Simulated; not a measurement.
# Ni4Nb4P8, r2SCAN: a self-consistent calculation at fixed positions

Program: an electronic-structure code (development build), plane waves with its own PAW datasets. The cell is strained, with displaced atoms. It was generated, and needn't be a real material.

## Input

Lengths are in Å, energies in eV and positions fractional. Keys for the starting density, mixing and convergence are left out.

```yaml
crystal:
  lattice:
    - [5.306609, 0.002129, 0.009094]
    - [0.001316, 3.294036, -0.011156]
    - [0.020425, -0.040527, 11.954914]
  atoms:
    - { symbol: Ni, position: [0.027356, 0.231278, 0.413213] }
    - { symbol: Ni, position: [0.485726, 0.744157, 0.920317] }
    - { symbol: Ni, position: [0.513073, 0.225687, 0.077787] }
    - { symbol: Ni, position: [0.977586, 0.773984, 0.579648] }
    - { symbol: Nb, position: [0.006265, 0.246409, 0.173783] }
    - { symbol: Nb, position: [0.502866, 0.762779, 0.668932] }
    - { symbol: Nb, position: [0.510254, 0.283099, 0.33112] }
    - { symbol: Nb, position: [0.991221, 0.756129, 0.82358] }
    - { symbol: P, position: [0.186938, 0.24755, 0.961805] }
    - { symbol: P, position: [0.320312, 0.789446, 0.469838] }
    - { symbol: P, position: [0.684718, 0.264394, 0.535509] }
    - { symbol: P, position: [0.822837, 0.736036, 0.034365] }
    - { symbol: P, position: [0.155839, 0.240911, 0.696287] }
    - { symbol: P, position: [0.363949, 0.75342, 0.17968] }
    - { symbol: P, position: [0.632266, 0.250542, 0.80889] }
    - { symbol: P, position: [0.861493, 0.731775, 0.298173] }
kpoints:
  mp_grid: { grid: [4, 6, 2], shift: [0.5, 0.5, 0.5] }
magnetization:
  spin_polarized: false
scf:
  occupations: { method: gaussian, width: 0.012 }
  lower_state_search: "off"
hamiltonian:
  pseudopotentials: { kind: paw }
  xc: r2scan
basis:
  ecutwfc: 500
```

## Result

- Free energy: -47720.4961 eV per cell, -2982.5310 eV per atom (its zero depends on the PAW datasets)
- Energy extrapolated to zero smearing: -47720.4959 eV per cell
- Valence electrons: 164
- k-points at the start of the run: 24
- Spin: not polarised

Electrons near each atom are the smooth valence density's integral over a sphere (radii in Å: Ni 1.38, Nb 1.40, P 1.39). The spheres may overlap, only waves up to 11 Å⁻¹ are summed, and the values aren't ionic charges.

| Atom | Electrons |
|---|---|
| Ni 1 | 18.23 |
| Ni 2 | 18.39 |
| Ni 3 | 18.46 |
| Ni 4 | 18.27 |
| Nb 5 | 11.83 |
| Nb 6 | 11.83 |
| Nb 7 | 11.64 |
| Nb 8 | 11.74 |
| P 9 | 4.98 |
| P 10 | 5.05 |
| P 11 | 5.04 |
| P 12 | 4.95 |
| P 13 | 5.21 |
| P 14 | 5.20 |
| P 15 | 5.21 |
| P 16 | 5.29 |

Long-wave Fourier components of the smooth valence density, as its integral over the cell times exp(-iG·r), in electrons:

| h k l | d, Å | Re | Im |
|---|---|---|---|
| 0 0 1 | 11.955 | 0.33 | -0.06 |
| 0 0 2 | 5.977 | 13.2 | 0.08 |
| 1 0 0 | 5.307 | -0.71 | 0.07 |
| 1 0 1 | 4.856 | -35.5 | -1.34 |
| 1 0 -1 | 4.844 | -33.4 | 0.98 |
| 0 0 3 | 3.985 | 1.91 | -0.34 |
| 1 0 2 | 3.975 | 0.99 | -0.27 |
| 1 0 -2 | 3.962 | -6.87 | -1.23 |
| 0 1 0 | 3.294 | 5.09 | 0.18 |
| 1 0 3 | 3.192 | -26.8 | 0.42 |
| 1 0 -3 | 3.181 | -21.7 | 0.18 |
| 0 1 -1 | 3.181 | 41.7 | -1.24 |
| 0 1 1 | 3.170 | -44.8 | 0.92 |
| 0 0 4 | 2.989 | -29.2 | -1.56 |

This state isn't known to be the ground state.
